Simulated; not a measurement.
# PrNiGe3, r2SCAN: a self-consistent calculation at fixed positions

Program: an electronic-structure code (development build), plane waves with its own PAW datasets. The cell is a known structure type with other elements put in, at an estimated volume. It was generated, and needn't be a real material.

## Input

Lengths are in Å, energies in eV and positions fractional. Keys for the starting density, mixing and convergence are left out.

```yaml
crystal:
  lattice:
    - [0.0, 4.1832865, 0.0]
    - [4.1832865, 0.0, 0.0]
    - [2.09164375, 2.09164375, -5.21221225]
  atoms:
    - { symbol: Pr, position: [0.1486, 0.1486, 0.7028] }
    - { symbol: Ni, position: [0.51808, 0.51808, 0.96384] }
    - { symbol: Ge, position: [0.89842, 0.39842, 0.20316] }
    - { symbol: Ge, position: [0.39842, 0.89842, 0.20316] }
    - { symbol: Ge, position: [0.7444, 0.7444, 0.5112] }
kpoints:
  mp_grid: { grid: [5, 5, 4], shift: [0.5, 0.5, 0.5] }
magnetization:
  spin_polarized: false
scf:
  occupations: { method: fermi_dirac, width: 0.0418 }
  lower_state_search: standard
hamiltonian:
  pseudopotentials: { kind: paw }
  xc: r2scan
basis:
  ecutwfc: 500
```

## Result

- Free energy: -25703.7941 eV per cell, -5140.7588 eV per atom (its zero depends on the PAW datasets)
- Energy extrapolated to zero smearing: -25703.7420 eV per cell
- Valence electrons: 73
- k-points at the start of the run: 30
- Spin: not polarised

Electrons near each atom are the smooth valence density's integral over a sphere (radii in Å: Pr 1.40, Ni 1.38, Ge 1.40). The spheres may overlap, only waves up to 11 Å⁻¹ are summed, and the values aren't ionic charges.

| Atom | Electrons |
|---|---|
| Pr 1 | 10.38 |
| Ni 2 | 17.96 |
| Ge 3 | 13.13 |
| Ge 4 | 13.13 |
| Ge 5 | 13.30 |

Long-wave Fourier components of the smooth valence density, as the integral over the cell of the density times exp(-iG·r), in electrons:

| h k l | d, Å | Re | Im |
|---|---|---|---|
| 0 0 1 | 5.212 | 8.05 | -9.60 |
| 0 1 0 | 3.882 | -11.0 | 6.67 |
| 1 0 0 | 3.882 | -11.0 | 6.67 |
| 0 1 1 | 3.882 | -11.0 | -6.67 |
| 1 0 1 | 3.882 | -11.0 | -6.67 |
| 1 1 1 | 2.958 | 9.36 | 0.00 |
| 1 -1 0 | 2.958 | 9.36 | 0.00 |
| 0 1 -1 | 2.673 | -15.5 | -6.25 |
| 1 0 -1 | 2.673 | -15.5 | -6.25 |
| 0 1 2 | 2.673 | -15.5 | 6.25 |
| 1 0 2 | 2.673 | -15.5 | 6.25 |
| 0 0 2 | 2.606 | 1.81 | -8.00 |
| 1 1 0 | 2.573 | -2.91 | -24.4 |
| 1 1 2 | 2.573 | -2.91 | 24.4 |

This state isn't known to be the ground state. Spin polarisation was switched off, and a magnetic state may lie much lower.
